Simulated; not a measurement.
# BaCeO3Pt3Lu, PBEsol: a self-consistent calculation at fixed positions

Program: an electronic-structure code (development build), plane waves with its own PAW datasets. The cell is a stack of two films. It was generated, and needn't be a real material.

## Input

Lengths are in Å, energies in eV and positions fractional. Keys for the starting density, mixing and convergence are left out.

```yaml
crystal:
  lattice:
    - [4.096408, 0.036156, 0.047931]
    - [-0.036156, -4.223301, 0.060484]
    - [0.10467, -0.132082, 9.417113]
  atoms:
    - { symbol: Ba, position: [0.833424, 0.487893, 0.12802] }
    - { symbol: Ce, position: [0.324235, 0.98971, 0.386123] }
    - { symbol: O, position: [0.327022, 0.992255, 0.131599] }
    - { symbol: O, position: [0.828496, 0.99479, 0.386832] }
    - { symbol: O, position: [0.324822, 0.488715, 0.390438] }
    - { symbol: Pt, position: [0.451618, 0.586286, 0.86634] }
    - { symbol: Pt, position: [0.460444, 0.08569, 0.663592] }
    - { symbol: Pt, position: [0.960232, 0.588076, 0.663879] }
    - { symbol: Lu, position: [0.95404, 0.090437, 0.866497] }
kpoints:
  mp_grid: { grid: [5, 4, 2], shift: [0.0, 0.0, 0.0] }
magnetization:
  spin_polarized: false
scf:
  occupations: { method: fermi_dirac }
  lower_state_search: "off"
hamiltonian:
  pseudopotentials: { kind: paw }
  xc: pbesol
basis:
  ecutwfc: 420
```

## Result

- Free energy: -65798.2318 eV per cell, -7310.9146 eV per atom (its zero depends on the PAW datasets)
- Energy extrapolated to zero smearing: -65798.1783 eV per cell
- Valence electrons: 119
- k-points at the start of the run: 22
- Spin: not polarised

Electrons near each atom are the smooth valence density's integral over a sphere (radii in Å: Ba 1.40, Ce 1.40, O 0.95, Pt 1.40, Lu 1.40). The spheres may overlap, only waves up to 11 Å⁻¹ are summed, and the values aren't ionic charges.

| Atom | Electrons |
|---|---|
| Ba 1 | 7.40 |
| Ce 2 | 10.01 |
| O 3 | 5.48 |
| O 4 | 5.73 |
| O 5 | 5.67 |
| Pt 6 | 17.02 |
| Pt 7 | 16.95 |
| Pt 8 | 16.82 |
| Lu 9 | 23.03 |

Long-wave Fourier components of the smooth valence density, as its integral over the cell times exp(-iG·r), in electrons:

| h k l | d, Å | Re | Im |
|---|---|---|---|
| 0 0 1 | 9.412 | 2.64 | 34.4 |
| 0 0 2 | 4.706 | -15.2 | 16.6 |
| 0 1 0 | 4.221 | 12.1 | -3.45 |
| 1 0 0 | 4.095 | 3.27 | -4.69 |
| 0 1 1 | 3.894 | 1.05 | -3.44 |
| 0 1 -1 | 3.811 | -4.10 | -2.16 |
| 1 0 1 | 3.787 | 1.05 | 11.6 |
| 1 0 -1 | 3.724 | 11.4 | -1.14 |
| 0 1 2 | 3.188 | 3.14 | 9.39 |
| 0 0 3 | 3.137 | -0.02 | 0.47 |
| 1 0 2 | 3.125 | 0.63 | 3.58 |
| 0 1 -2 | 3.099 | -3.98 | -8.51 |
| 1 0 -2 | 3.054 | -2.64 | -5.23 |
| 1 -1 0 | 2.966 | 1.35 | 2.72 |

This state isn't known to be the ground state.
